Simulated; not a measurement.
# S5Cu9, a composed functional: a self-consistent calculation at fixed positions

Program: an electronic-structure code (development build), plane waves with its own PAW datasets. The cell matches entry 1536218 of the Crystallography Open Database, at 1.042 times its volume per atom.

## Input

Lengths are in Å, energies in eV and positions fractional. Keys for the starting density, mixing and convergence are left out.

```yaml
crystal:
  lattice:
    - [1.99207904, 1.15012405, 16.26780405]
    - [-1.99207904, 1.15012405, 16.26780405]
    - [0.0, -2.30025823, 16.26780405]
  atoms:
    - { symbol: S, position: [0.0, 0.0, 0.0] }
    - { symbol: Cu, position: [0.06, 0.06, 0.06] }
    - { symbol: Cu, position: [0.94, 0.94, 0.94] }
    - { symbol: S, position: [0.2, 0.2, 0.2] }
    - { symbol: S, position: [0.8, 0.8, 0.8] }
    - { symbol: Cu, position: [0.35, 0.35, 0.35] }
    - { symbol: Cu, position: [0.65, 0.65, 0.65] }
    - { symbol: Cu, position: [0.133, 0.133, 0.133] }
    - { symbol: Cu, position: [0.867, 0.867, 0.867] }
    - { symbol: Cu, position: [0.5, 0.5, 0.5] }
    - { symbol: Cu, position: [0.25, 0.25, 0.25] }
    - { symbol: Cu, position: [0.75, 0.75, 0.75] }
    - { symbol: S, position: [0.4, 0.4, 0.4] }
    - { symbol: S, position: [0.6, 0.6, 0.6] }
kpoints:
  mp_grid: { grid: [5, 5, 5], shift: [0.0, 0.0, 0.0] }
magnetization:
  spin_polarized: true
scf:
  occupations: { method: fermi_dirac, width: 0.0596 }
hamiltonian:
  pseudopotentials: { kind: paw }
  xc:
    exchange: { pbe: { weight: 1.0, kappa: 1.033, mu: 0.2646 } }
    correlation: { pbesol: 1.0 }
basis:
  ecutwfc: 420
```

## Result

- Free energy: -64446.5026 eV per cell, -4603.3216 eV per atom (its zero depends on the PAW datasets)
- Energy extrapolated to zero smearing: -64446.4750 eV per cell
- Valence electrons: 201
- k-points at the start of the run: 19
- Spin: collinear, with every site's spin moment under 0.01 μB

Electrons near each atom are the smooth valence density's integral over a sphere (radii in Å: S 1.32, Cu 1.40). The spheres may overlap, only waves up to 11 Å⁻¹ are summed, and the values aren't ionic charges.

| Atom | Electrons |
|---|---|
| S 1 | 5.46 |
| Cu 2 | 18.74 |
| Cu 3 | 18.74 |
| S 4 | 5.42 |
| S 5 | 5.42 |
| Cu 6 | 18.49 |
| Cu 7 | 18.49 |
| Cu 8 | 18.58 |
| Cu 9 | 18.58 |
| Cu 10 | 18.12 |
| Cu 11 | 18.59 |
| Cu 12 | 18.59 |
| S 13 | 5.57 |
| S 14 | 5.57 |

Long-wave Fourier components of the smooth valence density, as its integral over the cell times exp(-iG·r), in electrons:

| h k l | d, Å | Re | Im |
|---|---|---|---|
| 1 1 1 | 16.268 | 2.68 | 0.00 |
| 2 2 2 | 8.134 | -1.11 | 0.00 |
| 3 3 3 | 5.423 | -19.1 | 0.00 |
| 4 4 4 | 4.067 | 25.9 | 0.00 |
| 0 0 1 | 3.442 | 15.8 | 0.00 |
| 1 0 0 | 3.442 | 15.8 | 0.00 |
| 0 1 0 | 3.442 | 15.8 | 0.00 |
| 1 0 1 | 3.416 | -5.55 | 0.00 |
| 0 1 1 | 3.416 | -5.55 | 0.00 |
| 1 1 0 | 3.416 | -5.55 | 0.00 |
| 1 1 2 | 3.320 | -6.85 | 0.00 |
| 2 1 1 | 3.320 | -6.85 | 0.00 |
| 1 2 1 | 3.320 | -6.85 | 0.00 |
| 5 5 5 | 3.254 | 54.2 | 0.00 |

This state isn't known to be the ground state.
